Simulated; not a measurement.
# CuFeF2, r2SCAN0: a self-consistent calculation at fixed positions

Program: an electronic-structure code (development build), plane waves with its own PAW datasets. The cell is a known structure type with other elements put in, then strained and with its atoms displaced. It was generated, and needn't be a real material.

## Input

Lengths are in Å, energies in eV and positions fractional. Keys for the starting density, mixing and convergence are left out.

```yaml
crystal:
  lattice:
    - [0.835501, -3.017935, -0.054355]
    - [0.053049, 1.578867, -2.782725]
    - [5.703314, 3.034809, -0.057442]
  atoms:
    - { symbol: Cu, position: [0.090795, 0.047926, 0.003059] }
    - { symbol: Fe, position: [0.501825, 0.469684, 0.505222] }
    - { symbol: F, position: [0.075844, 0.826594, 0.327293] }
    - { symbol: F, position: [0.863208, 0.088035, 0.697714] }
kpoints:
  mp_grid: { grid: [4, 4, 2], shift: [0, 0, 0] }
magnetization:
  spin_polarized: false
scf:
  occupations: { method: fermi_dirac }
hamiltonian:
  pseudopotentials: { kind: paw }
  xc: r2scan0
basis:
  ecutwfc: 500
```

## Result

The hybrid ran on the mesh above. Its free energy and density were then corrected to a 6×6×3 mesh, by adding the change that an r2SCAN run showed between the two meshes.

- Free energy: -12728.2406 eV per cell, -3182.0601 eV per atom (its zero depends on the PAW datasets)
- Valence electrons: 49
- k-points at the start of the run: 20
- Spin: not polarised

Electrons near each atom are the smooth valence density's integral over a sphere (radii in Å: Cu 1.40, Fe 1.40, F 0.96). The spheres may overlap, only waves up to 11 Å⁻¹ are summed, and the values aren't ionic charges.

| Atom | Electrons |
|---|---|
| Cu 1 | 18.42 |
| Fe 2 | 15.20 |
| F 3 | 6.75 |
| F 4 | 6.75 |

Long-wave Fourier components of the smooth valence density, as its integral over the cell times exp(-iG·r), in electrons:

| h k l | d, Å | Re | Im |
|---|---|---|---|
| 0 0 1 | 6.205 | -1.92 | 0.54 |
| 0 0 2 | 3.103 | 18.9 | -0.14 |
| 0 1 0 | 2.802 | 9.69 | -4.37 |
| 1 0 0 | 2.768 | 9.04 | -5.91 |
| 0 1 1 | 2.744 | 28.1 | -1.95 |
| 1 -1 -1 | 2.671 | 12.0 | -1.61 |
| 1 0 -1 | 2.646 | 24.8 | -6.31 |
| 1 -1 0 | 2.596 | 24.1 | -5.79 |
| 1 0 1 | 2.424 | 12.6 | -8.73 |
| 0 1 -1 | 2.398 | 13.8 | -4.49 |
| 1 -1 -2 | 2.332 | 14.9 | -4.86 |
| 0 1 2 | 2.293 | -6.51 | -6.44 |
| 1 0 -2 | 2.198 | -6.71 | -9.76 |
| 1 -1 1 | 2.189 | -5.26 | -0.10 |

This state isn't known to be the ground state.
